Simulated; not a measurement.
# Cs4P6, PBE: a self-consistent calculation at fixed positions

Program: an electronic-structure code (development build), plane waves with its own PAW datasets. The cell is strained, with displaced atoms. It was generated, and needn't be a real material.

## Input

Lengths are in Å, energies in eV and positions fractional. Keys for the starting density, mixing and convergence are left out.

```yaml
crystal:
  lattice:
    - [-5.132941, -0.041756, 4.82832]
    - [5.089086, 0.04076, 4.781984]
    - [0.040129, 7.505544, 4.80436]
  atoms:
    - { symbol: Cs, position: [0.73969, 0.239603, 0.504039] }
    - { symbol: Cs, position: [0.269635, 0.758358, 0.47606] }
    - { symbol: P, position: [0.118018, 0.102839, 0.108905] }
    - { symbol: P, position: [0.348104, 0.2749, 0.85094] }
    - { symbol: P, position: [0.861623, 0.843897, 0.867874] }
    - { symbol: P, position: [0.704165, 0.728848, 0.180185] }
    - { symbol: P, position: [0.85976, 0.859762, 0.342633] }
    - { symbol: P, position: [0.150345, 0.144384, 0.700511] }
    - { symbol: Cs, position: [0.749198, 0.276037, 0.010845] }
    - { symbol: Cs, position: [0.314943, 0.712586, 0.995345] }
kpoints:
  mp_grid: { grid: [3, 3, 3], shift: [0.0, 0.0, 0.5] }
magnetization:
  spin_polarized: false
scf:
  occupations: { method: fermi_dirac }
  lower_state_search: "off"
hamiltonian:
  pseudopotentials: { kind: paw }
  xc: pbe
basis:
  ecutwfc: 420
```

## Result

- Free energy: -27219.0246 eV per cell, -2721.9025 eV per atom (its zero depends on the PAW datasets)
- Energy extrapolated to zero smearing: -27218.9864 eV per cell
- Valence electrons: 66
- k-points at the start of the run: 14
- Spin: not polarised

Electrons near each atom are the smooth valence density's integral over a sphere (radii in Å: Cs 1.40, P 1.39). The spheres may overlap, only waves up to 11 Å⁻¹ are summed, and the values aren't ionic charges.

| Atom | Electrons |
|---|---|
| Cs 1 | 6.70 |
| Cs 2 | 6.70 |
| P 3 | 4.77 |
| P 4 | 4.46 |
| P 5 | 4.32 |
| P 6 | 4.32 |
| P 7 | 4.39 |
| P 8 | 4.23 |
| Cs 9 | 6.71 |
| Cs 10 | 6.70 |

Long-wave Fourier components of the smooth valence density, as its integral over the cell times exp(-iG·r), in electrons:

| h k l | d, Å | Re | Im |
|---|---|---|---|
| 0 0 1 | 7.505 | 7.09 | -0.71 |
| 1 0 0 | 6.397 | 3.12 | 1.32 |
| 0 1 1 | 6.348 | 6.78 | -1.15 |
| 1 0 1 | 6.341 | 5.96 | -1.11 |
| 0 1 0 | 6.295 | 7.55 | 0.68 |
| 1 -1 0 | 5.110 | -1.41 | 1.07 |
| 1 1 1 | 4.805 | -4.51 | -3.49 |
| 1 -1 -1 | 4.257 | 3.96 | 0.03 |
| 1 -1 1 | 4.192 | 7.03 | 1.68 |
| 1 0 -1 | 4.099 | -6.42 | 0.02 |
| 0 1 2 | 4.086 | -8.14 | -0.98 |
| 1 0 2 | 4.056 | -4.36 | -0.88 |
| 1 1 0 | 4.047 | 12.1 | -1.10 |
| 1 1 2 | 4.046 | 9.29 | -1.54 |

This state isn't known to be the ground state.
